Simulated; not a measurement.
# Be3S3CoAu3, PBE: a self-consistent calculation at fixed positions

Program: an electronic-structure code (development build), plane waves with its own PAW datasets. The cell is a stack of two films. It was generated, and needn't be a real material.

## Input

Lengths are in Å, energies in eV and positions fractional. Keys for the starting density, mixing and convergence are left out.

```yaml
crystal:
  lattice:
    - [4.307534, -0.051426, 0.107891]
    - [-0.043205, 3.653618, -0.005389]
    - [0.238219, -0.014162, 9.461769]
  atoms:
    - { symbol: Be, position: [0.216358, 0.375802, 0.076895] }
    - { symbol: Be, position: [0.702546, 0.869878, 0.266922] }
    - { symbol: Be, position: [0.200038, 0.415261, 0.43889] }
    - { symbol: S, position: [0.450564, 0.880906, 0.094788] }
    - { symbol: S, position: [0.951965, 0.38209, 0.257162] }
    - { symbol: S, position: [0.439535, 0.890682, 0.433544] }
    - { symbol: Co, position: [0.930475, 0.939713, 0.891873] }
    - { symbol: Au, position: [0.917156, 0.44183, 0.682657] }
    - { symbol: Au, position: [0.42394, 0.447559, 0.880873] }
    - { symbol: Au, position: [0.418373, 0.923152, 0.690229] }
kpoints:
  mp_grid: { grid: [4, 5, 2], shift: [0.0, 0.0, 0.5] }
magnetization:
  spin_polarized: false
scf:
  occupations: { method: fermi_dirac }
  lower_state_search: "off"
hamiltonian:
  pseudopotentials: { kind: paw }
  xc: pbe
basis:
  ecutwfc: 420
```

## Result

- Free energy: -47559.0477 eV per cell, -4755.9048 eV per atom (its zero depends on the PAW datasets)
- Energy extrapolated to zero smearing: -47558.9592 eV per cell
- Valence electrons: 98
- k-points at the start of the run: 20
- Spin: not polarised

Electrons near each atom are the smooth valence density's integral over a sphere (radii in Å: Be 1.31, S 1.32, Co 1.39, Au 1.40). The spheres may overlap, only waves up to 11 Å⁻¹ are summed, and the values aren't ionic charges.

| Atom | Electrons |
|---|---|
| Be 1 | 2.90 |
| Be 2 | 2.79 |
| Be 3 | 2.23 |
| S 4 | 5.55 |
| S 5 | 5.62 |
| S 6 | 5.67 |
| Co 7 | 16.33 |
| Au 8 | 17.91 |
| Au 9 | 18.17 |
| Au 10 | 18.05 |

Long-wave Fourier components of the smooth valence density, as its integral over the cell times exp(-iG·r), in electrons:

| h k l | d, Å | Re | Im |
|---|---|---|---|
| 0 0 1 | 9.453 | 11.0 | 41.7 |
| 0 0 2 | 4.726 | -16.8 | 7.53 |
| 1 0 0 | 4.303 | -3.49 | -3.11 |
| 1 0 1 | 3.992 | 1.00 | -1.21 |
| 1 0 -1 | 3.844 | -0.43 | 0.45 |
| 0 1 0 | 3.653 | 1.19 | 3.93 |
| 0 1 -1 | 3.410 | 2.78 | 1.11 |
| 0 1 1 | 3.405 | -0.32 | -0.65 |
| 1 0 2 | 3.264 | -2.44 | -1.69 |
| 0 0 3 | 3.151 | 8.20 | 8.95 |
| 1 0 -2 | 3.105 | -3.02 | -2.84 |
| 0 1 -2 | 2.893 | 4.13 | 0.78 |
| 0 1 2 | 2.887 | 4.23 | 3.41 |
| 1 -1 0 | 2.818 | -4.80 | 4.38 |

This state isn't known to be the ground state.
